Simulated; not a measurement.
# O8Mo2Hg2, PBE: a self-consistent calculation at fixed positions

Program: an electronic-structure code (development build), plane waves with its own PAW datasets. The cell matches entry 2107005 of the Crystallography Open Database, at 1.037 times its volume per atom.

## Input

Lengths are in Å, energies in eV and positions fractional. Keys for the starting density, mixing and convergence are left out.

```yaml
crystal:
  lattice:
    - [0.0, 6.128902, 0.0]
    - [5.709849, -3.064451, 0.0]
    - [1.977059, 0.0, -4.827763]
  atoms:
    - { symbol: O, position: [0.1888, 0.1964, 0.968] }
    - { symbol: O, position: [0.9924, 0.8036, 0.532] }
    - { symbol: O, position: [0.8112, 0.8036, 0.032] }
    - { symbol: O, position: [0.0076, 0.1964, 0.468] }
    - { symbol: O, position: [0.4782, 0.2282, 0.5312] }
    - { symbol: O, position: [0.25, 0.7718, 0.9688] }
    - { symbol: O, position: [0.5218, 0.7718, 0.4688] }
    - { symbol: O, position: [0.75, 0.2282, 0.0312] }
    - { symbol: Mo, position: [0.18801, 1.0, 0.75] }
    - { symbol: Mo, position: [0.81199, 0.0, 0.25] }
    - { symbol: Hg, position: [0.5, 0.5, 0.0] }
    - { symbol: Hg, position: [0.0, 0.5, 0.5] }
kpoints:
  mp_grid: { grid: [4, 4, 4], shift: [0.0, 0.0, 0.5] }
magnetization:
  spin_polarized: false
scf:
  occupations: { method: fermi_dirac }
  lower_state_search: "off"
hamiltonian:
  pseudopotentials: { kind: paw }
  xc: pbe
basis:
  ecutwfc: 420
```

## Result

- Free energy: -42075.8715 eV per cell, -3506.3226 eV per atom (its zero depends on the PAW datasets)
- Energy extrapolated to zero smearing: -42075.8715 eV per cell
- Valence electrons: 116
- k-points at the start of the run: 20
- Spin: not polarised

Electrons near each atom are the smooth valence density's integral over a sphere (radii in Å: O 0.95, Mo 1.40, Hg 1.40). The spheres may overlap, only waves up to 11 Å⁻¹ are summed, and the values aren't ionic charges.

| Atom | Electrons |
|---|---|
| O 1 | 5.71 |
| O 2 | 5.71 |
| O 3 | 5.71 |
| O 4 | 5.71 |
| O 5 | 5.68 |
| O 6 | 5.68 |
| O 7 | 5.68 |
| O 8 | 5.68 |
| Mo 9 | 13.85 |
| Mo 10 | 13.85 |
| Hg 11 | 18.57 |
| Hg 12 | 18.57 |

Long-wave Fourier components of the smooth valence density, as its integral over the cell times exp(-iG·r), in electrons:

| h k l | d, Å | Re | Im |
|---|---|---|---|
| 1 0 0 | 5.302 | 12.5 | 0.00 |
| 1 -1 0 | 5.302 | 12.5 | 0.00 |
| 0 1 0 | 5.284 | -1.33 | 0.00 |
| 1 0 1 | 3.965 | -4.72 | 0.00 |
| 1 -1 -1 | 3.965 | 4.72 | 0.00 |
| 1 0 -1 | 3.273 | -41.8 | 0.00 |
| 1 -1 1 | 3.273 | 41.8 | 0.00 |
| 1 1 1 | 3.078 | 39.7 | 0.00 |
| 1 -2 -1 | 3.078 | -39.7 | 0.00 |
| 2 -1 0 | 3.064 | -31.2 | 0.00 |
| 1 1 0 | 3.054 | 7.98 | 0.00 |
| 1 -2 0 | 3.054 | 7.98 | 0.00 |
| 2 0 0 | 2.651 | 14.9 | 0.00 |
| 2 -2 0 | 2.651 | 14.9 | 0.00 |

This state isn't known to be the ground state.
